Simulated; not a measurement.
# As6C4Al2, PBE: a self-consistent calculation at fixed positions

Program: an electronic-structure code (development build), plane waves with its own PAW datasets. The cell is a known structure type with other elements put in, then strained and with its atoms displaced. It was generated, and needn't be a real material.

## Input

Lengths are in Å, energies in eV and positions fractional. Keys for the starting density, mixing and convergence are left out.

```yaml
crystal:
  lattice:
    - [1.638069, 2.866608, 0.026671]
    - [-1.693602, 2.89867, -0.030559]
    - [0.348929, -0.013685, 20.534461]
  atoms:
    - { symbol: As, position: [0.941164, 0.033026, 0.993236] }
    - { symbol: As, position: [0.924904, 0.037315, 0.487315] }
    - { symbol: C, position: [0.208012, 0.334296, 0.576141] }
    - { symbol: C, position: [0.602785, 0.710402, 0.068409] }
    - { symbol: C, position: [0.288314, 0.40605, 0.942426] }
    - { symbol: C, position: [0.663856, 0.683602, 0.430484] }
    - { symbol: As, position: [0.334671, 0.308876, 0.129685] }
    - { symbol: As, position: [0.65781, 0.674543, 0.646718] }
    - { symbol: As, position: [0.465542, 0.326649, 0.380388] }
    - { symbol: As, position: [0.644518, 0.652858, 0.85372] }
    - { symbol: Al, position: [0.962068, 0.001945, 0.250726] }
    - { symbol: Al, position: [0.207513, 0.820324, 0.7409] }
kpoints:
  mp_grid: { grid: [6, 6, 1], shift: [0.0, 0.5, 0.0] }
magnetization:
  spin_polarized: false
scf:
  occupations: { method: fermi_dirac }
  lower_state_search: "off"
hamiltonian:
  pseudopotentials: { kind: paw }
  xc: pbe
basis:
  ecutwfc: 420
```

## Result

- Free energy: -31199.4397 eV per cell, -2599.9533 eV per atom (its zero depends on the PAW datasets)
- Energy extrapolated to zero smearing: -31199.3472 eV per cell
- Valence electrons: 112
- k-points at the start of the run: 18
- Spin: not polarised

Electrons near each atom are the smooth valence density's integral over a sphere (radii in Å: As 1.40, C 1.06, Al 1.40). The spheres may overlap, only waves up to 11 Å⁻¹ are summed, and the values aren't ionic charges.

| Atom | Electrons |
|---|---|
| As 1 | 14.05 |
| As 2 | 13.98 |
| C 3 | 3.31 |
| C 4 | 3.45 |
| C 5 | 3.50 |
| C 6 | 3.78 |
| As 7 | 13.89 |
| As 8 | 14.04 |
| As 9 | 14.24 |
| As 10 | 13.66 |
| Al 11 | 1.66 |
| Al 12 | 2.01 |

Long-wave Fourier components of the smooth valence density, as its integral over the cell times exp(-iG·r), in electrons:

| h k l | d, Å | Re | Im |
|---|---|---|---|
| 0 0 1 | 20.525 | -0.57 | 2.04 |
| 0 0 2 | 10.263 | 25.8 | 2.65 |
| 0 0 3 | 6.842 | 0.16 | -10.8 |
| 0 0 4 | 5.131 | -21.1 | 9.94 |
| 0 0 5 | 4.105 | 4.29 | -9.23 |
| 0 0 6 | 3.421 | 25.5 | 8.65 |
| 0 0 7 | 2.932 | 4.70 | 15.0 |
| 0 1 0 | 2.908 | -3.02 | -3.90 |
| 0 1 -1 | 2.891 | 23.0 | 3.86 |
| 1 1 0 | 2.882 | 3.60 | 1.90 |
| 0 1 1 | 2.867 | -23.2 | -2.87 |
| 1 0 0 | 2.860 | -10.5 | 11.9 |
| 1 1 -1 | 2.855 | -26.7 | 2.40 |
| 1 1 1 | 2.854 | 20.5 | -5.63 |

This state isn't known to be the ground state.
